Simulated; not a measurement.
# Rb4P6, r2SCAN: a self-consistent calculation at fixed positions

Program: an electronic-structure code (development build), plane waves with its own PAW datasets. The cell is strained, with displaced atoms. It was generated, and needn't be a real material.

## Input

Lengths are in Å, energies in eV and positions fractional. Keys for the starting density, mixing and convergence are left out.

```yaml
crystal:
  lattice:
    - [-4.836499, 0.098099, 4.526937]
    - [4.509173, -0.015326, 4.176688]
    - [-0.249718, 7.218174, 4.419009]
  atoms:
    - { symbol: Rb, position: [0.717671, 0.269321, 0.986988] }
    - { symbol: Rb, position: [0.294694, 0.705945, 0.011745] }
    - { symbol: Rb, position: [0.721716, 0.228505, 0.525538] }
    - { symbol: Rb, position: [0.262502, 0.772124, 0.482927] }
    - { symbol: P, position: [0.108529, 0.131347, 0.151023] }
    - { symbol: P, position: [0.265094, 0.253702, 0.868642] }
    - { symbol: P, position: [0.88119, 0.86155, 0.880258] }
    - { symbol: P, position: [0.723919, 0.75601, 0.156827] }
    - { symbol: P, position: [0.879875, 0.892755, 0.278948] }
    - { symbol: P, position: [0.13464, 0.070023, 0.717196] }
kpoints:
  mp_grid: { grid: [3, 3, 3], shift: [0.5, 0.0, 0.5] }
magnetization:
  spin_polarized: false
scf:
  occupations: { method: fermi_dirac }
  lower_state_search: "off"
hamiltonian:
  pseudopotentials: { kind: paw }
  xc: r2scan
basis:
  ecutwfc: 500
```

## Result

- Free energy: -17666.9361 eV per cell, -1766.6936 eV per atom (its zero depends on the PAW datasets)
- Energy extrapolated to zero smearing: -17666.9310 eV per cell
- Valence electrons: 66
- k-points at the start of the run: 14
- Spin: not polarised

Electrons near each atom are the smooth valence density's integral over a sphere (radii in Å: Rb 1.40, P 1.39). The spheres may overlap, only waves up to 11 Å⁻¹ are summed, and the values aren't ionic charges.

| Atom | Electrons |
|---|---|
| Rb 1 | 7.52 |
| Rb 2 | 7.50 |
| Rb 3 | 7.47 |
| Rb 4 | 7.49 |
| P 5 | 5.58 |
| P 6 | 4.81 |
| P 7 | 5.59 |
| P 8 | 5.13 |
| P 9 | 5.57 |
| P 10 | 5.23 |

Long-wave Fourier components of the smooth valence density, as its integral over the cell times exp(-iG·r), in electrons:

| h k l | d, Å | Re | Im |
|---|---|---|---|
| 0 0 1 | 7.174 | 9.35 | -0.48 |
| 1 0 1 | 6.069 | 5.58 | -0.27 |
| 1 0 0 | 5.934 | 5.15 | -0.05 |
| 0 1 0 | 5.643 | 10.7 | 0.67 |
| 0 1 1 | 5.632 | 5.96 | -0.40 |
| 1 -1 0 | 4.662 | -3.94 | 0.14 |
| 1 1 1 | 4.342 | -3.63 | 1.29 |
| 1 -1 1 | 3.951 | 9.78 | 0.84 |
| 1 0 2 | 3.930 | -6.64 | 0.28 |
| 1 -1 -1 | 3.869 | 3.91 | 3.19 |
| 1 0 -1 | 3.821 | -2.94 | 0.80 |
| 0 1 -1 | 3.776 | -8.33 | -0.23 |
| 0 1 2 | 3.766 | -6.41 | -0.94 |
| 1 1 2 | 3.744 | 13.0 | 0.76 |

This state isn't known to be the ground state.
